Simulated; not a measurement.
# Ca2Se6P2, PBE: a self-consistent calculation at fixed positions

Program: an electronic-structure code (development build), plane waves with its own PAW datasets. The cell is a known structure type with other elements put in, then strained and with its atoms displaced. It was generated, and needn't be a real material.

## Input

Lengths are in Å, energies in eV and positions fractional. Keys for the starting density, mixing and convergence are left out.

```yaml
crystal:
  lattice:
    - [6.708293, -0.013786, 0.136827]
    - [-3.366086, 5.686828, -0.102005]
    - [0.15178, -3.827391, 6.949589]
  atoms:
    - { symbol: Ca, position: [0.192289, 0.313843, 0.495386] }
    - { symbol: Ca, position: [0.846153, 0.631989, 0.44139] }
    - { symbol: Se, position: [0.402331, 0.156005, 0.257205] }
    - { symbol: Se, position: [0.117836, 0.535922, 0.263481] }
    - { symbol: Se, position: [0.773693, 0.847367, 0.263835] }
    - { symbol: Se, position: [0.586891, 0.854263, 0.763834] }
    - { symbol: Se, position: [0.929582, 0.540116, 0.753276] }
    - { symbol: Se, position: [0.232126, 0.181795, 0.771233] }
    - { symbol: P, position: [0.465502, 0.940436, 0.355126] }
    - { symbol: P, position: [0.566543, 0.150956, 0.67757] }
kpoints:
  mp_grid: { grid: [3, 4, 3], shift: [0.5, 0.0, 0.0] }
magnetization:
  spin_polarized: false
scf:
  occupations: { method: fermi_dirac }
  lower_state_search: "off"
hamiltonian:
  pseudopotentials: { kind: paw }
  xc: pbe
basis:
  ecutwfc: 420
```

## Result

- Free energy: -37965.4120 eV per cell, -3796.5412 eV per atom (its zero depends on the PAW datasets)
- Energy extrapolated to zero smearing: -37965.4105 eV per cell
- Valence electrons: 126
- k-points at the start of the run: 19
- Spin: not polarised

Electrons near each atom are the smooth valence density's integral over a sphere (radii in Å: Ca 1.40, Se 1.40, P 1.39). The spheres may overlap, only waves up to 11 Å⁻¹ are summed, and the values aren't ionic charges.

| Atom | Electrons |
|---|---|
| Ca 1 | 8.70 |
| Ca 2 | 8.75 |
| Se 3 | 15.30 |
| Se 4 | 15.17 |
| Se 5 | 15.04 |
| Se 6 | 14.90 |
| Se 7 | 14.98 |
| Se 8 | 14.93 |
| P 9 | 4.92 |
| P 10 | 4.62 |

Long-wave Fourier components of the smooth valence density, as its integral over the cell times exp(-iG·r), in electrons:

| h k l | d, Å | Re | Im |
|---|---|---|---|
| 0 0 1 | 6.923 | -20.5 | -2.88 |
| 1 0 0 | 5.596 | 4.00 | -4.55 |
| 1 -1 0 | 5.512 | 2.78 | -3.69 |
| 0 1 -1 | 5.495 | 0.04 | 1.12 |
| 1 -1 1 | 5.144 | -4.70 | 1.54 |
| 1 0 -1 | 4.978 | -1.91 | 0.56 |
| 0 1 0 | 4.959 | -0.33 | 1.94 |
| 1 0 1 | 3.915 | -6.79 | -0.40 |
| 0 1 -2 | 3.854 | -4.20 | -5.80 |
| 1 -1 -1 | 3.786 | -0.49 | 2.24 |
| 0 0 2 | 3.461 | -60.5 | 15.7 |
| 1 -1 2 | 3.442 | 7.29 | 3.84 |
| 2 -1 0 | 3.352 | -11.0 | -5.44 |
| 0 1 1 | 3.334 | 10.0 | 0.44 |

This state isn't known to be the ground state.
